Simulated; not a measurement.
# LaMg, PBEsol: a self-consistent calculation at fixed positions

Program: an electronic-structure code (development build), plane waves with its own PAW datasets. The cell is a known structure type with other elements put in, at an estimated volume. It was generated, and needn't be a real material.

## Input

Lengths are in Å, energies in eV and positions fractional. Keys for the starting density, mixing and convergence are left out.

```yaml
crystal:
  lattice:
    - [3.911336, 0.0, 0.0]
    - [0.0, 3.911336, 0.0]
    - [0.0, 0.0, 3.911336]
  atoms:
    - { symbol: La, position: [0.5, 0.5, 0.5] }
    - { symbol: Mg, position: [0.0, 0.0, 0.0] }
kpoints:
  mp_grid: { grid: [5, 5, 5], shift: [0.5, 0.5, 0.5] }
magnetization:
  spin_polarized: false
scf:
  occupations: { method: fermi_dirac, width: 0.0601 }
  lower_state_search: "off"
hamiltonian:
  pseudopotentials: { kind: paw }
  xc: pbesol
basis:
  ecutwfc: 420
```

## Result

- Free energy: -8073.5011 eV per cell, -4036.7505 eV per atom (its zero depends on the PAW datasets)
- Energy extrapolated to zero smearing: -8073.4820 eV per cell
- Valence electrons: 21
- k-points at the start of the run: 10
- Spin: not polarised

Electrons near each atom are the smooth valence density's integral over a sphere (radii in Å: La 1.40, Mg 1.40). The spheres may overlap, only waves up to 11 Å⁻¹ are summed, and the values aren't ionic charges.

| Atom | Electrons |
|---|---|
| La 1 | 8.22 |
| Mg 2 | 8.93 |

Long-wave Fourier components of the smooth valence density, as its integral over the cell times exp(-iG·r), in electrons:

| h k l | d, Å | Re | Im |
|---|---|---|---|
| 0 0 1 | 3.911 | 2.14 | 0.00 |
| 0 1 0 | 3.911 | 2.14 | 0.00 |
| 1 0 0 | 3.911 | 2.14 | 0.00 |
| 0 1 1 | 2.766 | 10.2 | 0.00 |
| 0 1 -1 | 2.766 | 10.2 | 0.00 |
| 1 0 1 | 2.766 | 10.2 | 0.00 |
| 1 0 -1 | 2.766 | 10.2 | 0.00 |
| 1 1 0 | 2.766 | 10.2 | 0.00 |
| 1 -1 0 | 2.766 | 10.2 | 0.00 |
| 1 1 1 | 2.258 | 3.97 | 0.00 |
| 1 1 -1 | 2.258 | 3.97 | 0.00 |
| 1 -1 1 | 2.258 | 3.97 | 0.00 |
| 1 -1 -1 | 2.258 | 3.97 | 0.00 |
| 0 0 2 | 1.956 | 7.04 | 0.00 |

This state isn't known to be the ground state.
